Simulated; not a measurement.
# Fe, r2SCAN: a self-consistent calculation at fixed positions

Program: an electronic-structure code (development build), plane waves with its own PAW datasets. The system is an isolated atom, molecule or cluster in a periodic box.

## Input

Lengths are in Å, energies in eV and positions fractional. Keys for the starting density, mixing and convergence are left out.

```yaml
crystal:
  lattice:
    - [11.259608, 0.0, 0.0]
    - [0.0, 10.946159, 0.0]
    - [0.0, 0.0, 11.601253]
  atoms:
    - { symbol: Fe, position: [0.5, 0.5, 0.5], spin: 4.0 }
kpoints:
  mp_grid: { grid: [1, 1, 1], shift: [0.0, 0.0, 0.0] }
magnetization:
  spin_polarized: true
scf:
  occupations: { method: fermi_dirac }
hamiltonian:
  pseudopotentials: { kind: paw }
  xc: r2scan
basis:
  ecutwfc: 500
```

## Result

- Free energy: -4481.2290 eV per cell, -4481.2290 eV per atom (its zero depends on the PAW datasets)
- Energy extrapolated to zero smearing: -4481.2258 eV per cell
- Valence electrons: 16
- k-points at the start of the run: 1
- Spin: collinear
- Total spin moment of the cell: about 4.0 μB

Electrons near each atom are the smooth valence density's integral over a sphere (radii in Å: Fe 1.40). The spheres may overlap, only waves up to 11 Å⁻¹ are summed, and the values aren't ionic charges. The spin moments are the program's own, from other spheres that don't overlap.

| Atom | Electrons | Spin moment, μB |
|---|---|---|
| Fe 1 | 14.69 | 4.00 |

Long-wave Fourier components of the smooth valence density, as its integral over the cell times exp(-iG·r), in electrons:

| h k l | d, Å | Re | Im |
|---|---|---|---|
| 0 0 1 | 11.601 | -15.6 | 0.00 |
| 1 0 0 | 11.260 | -15.5 | 0.00 |
| 0 1 0 | 10.946 | -15.4 | 0.00 |
| 1 0 1 | 8.080 | 15.1 | 0.00 |
| 1 0 -1 | 8.080 | 15.1 | 0.00 |
| 0 1 1 | 7.962 | 15.0 | 0.00 |
| 0 1 -1 | 7.962 | 15.0 | 0.00 |
| 1 1 0 | 7.849 | 14.9 | 0.00 |
| 1 -1 0 | 7.849 | 14.9 | 0.00 |
| 1 1 1 | 6.501 | -14.6 | 0.00 |
| 1 1 -1 | 6.501 | -14.6 | 0.00 |
| 1 -1 1 | 6.501 | -14.6 | 0.00 |
| 1 -1 -1 | 6.501 | -14.6 | 0.00 |
| 0 0 2 | 5.801 | 14.4 | 0.00 |

This state isn't known to be the ground state.
